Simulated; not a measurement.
# SeIn, PBE: a self-consistent calculation at fixed positions

Program: an electronic-structure code (development build), plane waves with its own PAW datasets. The system is an isolated atom, molecule or cluster in a periodic box.

## Input

Lengths are in Å, energies in eV and positions fractional. Keys for the starting density, mixing and convergence are left out.

```yaml
crystal:
  lattice:
    - [7.008291, 0.0, 0.0]
    - [0.0, 10.289979, 0.0]
    - [0.0, 0.0, 8.466945]
  atoms:
    - { symbol: Se, position: [0.259146, 0.980379, 0.10986] }
    - { symbol: In, position: [0.448735, 0.779432, 0.187946] }
kpoints:
  mp_grid: { grid: [1, 1, 1], shift: [0.0, 0.0, 0.0] }
magnetization:
  spin_polarized: false
scf:
  occupations: { method: fermi_dirac }
  lower_state_search: "off"
hamiltonian:
  pseudopotentials: { kind: paw }
  xc: pbe
basis:
  ecutwfc: 420
```

## Result

- Free energy: -11065.1682 eV per cell, -5532.5841 eV per atom (its zero depends on the PAW datasets)
- Energy extrapolated to zero smearing: -11065.0359 eV per cell
- Valence electrons: 29
- k-points at the start of the run: 1
- Spin: not polarised

Electrons near each atom are the smooth valence density's integral over a sphere (radii in Å: Se 1.40, In 1.40). The spheres may overlap, only waves up to 11 Å⁻¹ are summed, and the values aren't ionic charges.

| Atom | Electrons |
|---|---|
| Se 1 | 14.77 |
| In 2 | 11.31 |

Long-wave Fourier components of the smooth valence density, as its integral over the cell times exp(-iG·r), in electrons:

| h k l | d, Å | Re | Im |
|---|---|---|---|
| 0 1 0 | 10.290 | 17.7 | 13.7 |
| 0 0 1 | 8.467 | 16.2 | -20.6 |
| 1 0 0 | 7.008 | -11.6 | -18.4 |
| 0 1 1 | 6.538 | 23.3 | -5.58 |
| 0 1 -1 | 6.538 | 0.74 | 16.7 |
| 1 1 0 | 5.792 | 2.44 | -25.0 |
| 1 -1 0 | 5.792 | -7.80 | -4.78 |
| 1 0 1 | 5.399 | -16.5 | -2.30 |
| 1 0 -1 | 5.399 | 7.57 | -21.9 |
| 0 2 0 | 5.145 | 3.87 | 7.13 |
| 1 1 1 | 4.781 | -16.7 | -16.1 |
| 1 1 -1 | 4.781 | 19.1 | -12.3 |
| 1 -1 1 | 4.781 | -4.22 | -0.96 |
| 1 -1 -1 | 4.781 | -3.41 | -13.0 |

This state isn't known to be the ground state.
